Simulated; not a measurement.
# Rh3In3Tm3, r2SCAN: a self-consistent calculation at fixed positions

Program: an electronic-structure code (development build), plane waves with its own PAW datasets. The cell is strained, with displaced atoms. It was generated, and needn't be a real material.

## Input

Lengths are in Å, energies in eV and positions fractional. Keys for the starting density, mixing and convergence are left out.

```yaml
crystal:
  lattice:
    - [3.736964, 6.414618, 0.045758]
    - [-3.661222, 6.370888, 0.050655]
    - [-0.002494, 0.028345, 3.801687]
  atoms:
    - { symbol: Rh, position: [0.994831, 0.990966, 0.51826] }
    - { symbol: In, position: [0.730696, 0.257088, 0.012488] }
    - { symbol: In, position: [0.264282, 0.996833, 0.024612] }
    - { symbol: In, position: [0.965221, 0.730533, 0.008761] }
    - { symbol: Tm, position: [0.435849, 0.582801, 0.50694] }
    - { symbol: Tm, position: [0.617016, 0.000849, 0.513914] }
    - { symbol: Tm, position: [0.992935, 0.404804, 0.458201] }
    - { symbol: Rh, position: [0.347337, 0.291669, 0.97533] }
    - { symbol: Rh, position: [0.639299, 0.659128, 0.056574] }
kpoints:
  mp_grid: { grid: [3, 3, 5], shift: [0.0, 0.5, 0.5] }
magnetization:
  spin_polarized: false
scf:
  occupations: { method: fermi_dirac }
  lower_state_search: standard
hamiltonian:
  pseudopotentials: { kind: paw }
  xc: r2scan
basis:
  ecutwfc: 500
```

## Result

- Free energy: -74852.3839 eV per cell, -8316.9315 eV per atom (its zero depends on the PAW datasets)
- Energy extrapolated to zero smearing: -74851.8980 eV per cell
- Valence electrons: 159
- k-points at the start of the run: 23
- Spin: not polarised

Electrons near each atom are the smooth valence density's integral over a sphere (radii in Å: Rh 1.40, In 1.40, Tm 1.40). The spheres may overlap, only waves up to 11 Å⁻¹ are summed, and the values aren't ionic charges.

| Atom | Electrons |
|---|---|
| Rh 1 | 16.41 |
| In 2 | 11.78 |
| In 3 | 11.71 |
| In 4 | 11.68 |
| Tm 5 | 21.05 |
| Tm 6 | 21.05 |
| Tm 7 | 20.97 |
| Rh 8 | 16.40 |
| Rh 9 | 16.55 |

Long-wave Fourier components of the smooth valence density, as its integral over the cell times exp(-iG·r), in electrons:

| h k l | d, Å | Re | Im |
|---|---|---|---|
| 1 0 0 | 6.436 | -8.41 | 8.86 |
| 1 1 0 | 6.392 | -3.79 | -2.11 |
| 0 1 0 | 6.370 | -1.93 | -2.39 |
| 0 0 1 | 3.801 | -13.7 | -5.93 |
| 2 1 0 | 3.712 | -7.52 | -8.41 |
| 1 -1 0 | 3.699 | 10.4 | 12.7 |
| 1 2 0 | 3.674 | 6.36 | 27.6 |
| 1 1 1 | 3.289 | -18.4 | 2.08 |
| 1 0 1 | 3.282 | -3.83 | -8.29 |
| 0 1 1 | 3.277 | -0.45 | 4.66 |
| 1 0 -1 | 3.264 | -10.8 | -1.51 |
| 0 1 -1 | 3.252 | -4.64 | -7.80 |
| 1 1 -1 | 3.246 | 0.91 | -6.05 |
| 2 0 0 | 3.218 | 26.4 | 0.13 |

This state isn't known to be the ground state.
